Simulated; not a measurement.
# TaI6Li2, r2SCAN: a self-consistent calculation at fixed positions

Program: an electronic-structure code (development build), plane waves with its own PAW datasets. The cell is a known structure type with other elements put in, at an estimated volume. It was generated, and needn't be a real material.

## Input

Lengths are in Å, energies in eV and positions fractional. Keys for the starting density, mixing and convergence are left out.

```yaml
crystal:
  lattice:
    - [3.510526, 6.08041, 0.0]
    - [-3.510526, 6.08041, 0.0]
    - [0.0, 0.0, 6.53133]
  atoms:
    - { symbol: Ta, position: [0.0, 0.0, 0.0] }
    - { symbol: I, position: [0.329, 0.671, 0.259] }
    - { symbol: I, position: [0.0, 0.329, 0.259] }
    - { symbol: I, position: [0.671, 0.0, 0.259] }
    - { symbol: I, position: [0.0, 0.671, 0.741] }
    - { symbol: I, position: [0.671, 0.329, 0.741] }
    - { symbol: I, position: [0.329, 0.0, 0.741] }
    - { symbol: Li, position: [0.3333, 0.3334, 0.5] }
    - { symbol: Li, position: [0.6667, 0.6666, 0.5] }
kpoints:
  mp_grid: { grid: [3, 3, 3], shift: [0.0, 0.0, 0.0] }
magnetization:
  spin_polarized: false
scf:
  occupations: { method: fermi_dirac }
  lower_state_search: "off"
hamiltonian:
  pseudopotentials: { kind: paw }
  xc: r2scan
basis:
  ecutwfc: 500
```

## Result

- Free energy: -55529.5224 eV per cell, -6169.9469 eV per atom (its zero depends on the PAW datasets)
- Energy extrapolated to zero smearing: -55529.4183 eV per cell
- Valence electrons: 121
- k-points at the start of the run: 10
- Spin: not polarised

Electrons near each atom are the smooth valence density's integral over a sphere (radii in Å: Ta 1.40, I 1.40, Li 1.40). The spheres may overlap, only waves up to 11 Å⁻¹ are summed, and the values aren't ionic charges.

| Atom | Electrons |
|---|---|
| Ta 1 | 10.80 |
| I 2 | 15.14 |
| I 3 | 15.14 |
| I 4 | 15.14 |
| I 5 | 15.14 |
| I 6 | 15.14 |
| I 7 | 15.14 |
| Li 8 | 2.65 |
| Li 9 | 2.65 |

Long-wave Fourier components of the smooth valence density, as its integral over the cell times exp(-iG·r), in electrons:

| h k l | d, Å | Re | Im |
|---|---|---|---|
| 0 0 1 | 6.531 | 0.79 | 0.00 |
| 1 0 0 | 6.080 | 9.51 | 0.00 |
| 1 1 0 | 6.080 | 9.51 | 0.00 |
| 0 1 0 | 6.080 | 9.50 | 0.00 |
| 1 0 1 | 4.450 | 11.0 | 0.00 |
| 1 0 -1 | 4.450 | 11.0 | 0.00 |
| 1 1 1 | 4.450 | 11.0 | 0.00 |
| 1 1 -1 | 4.450 | 11.0 | 0.00 |
| 0 1 1 | 4.450 | 11.0 | 0.00 |
| 0 1 -1 | 4.450 | 11.0 | 0.00 |
| 2 1 0 | 3.510 | -22.8 | 0.00 |
| 1 -1 0 | 3.510 | -22.8 | 0.00 |
| 1 2 0 | 3.510 | -22.8 | 0.00 |
| 0 0 2 | 3.266 | -53.8 | 0.00 |

This state isn't known to be the ground state.
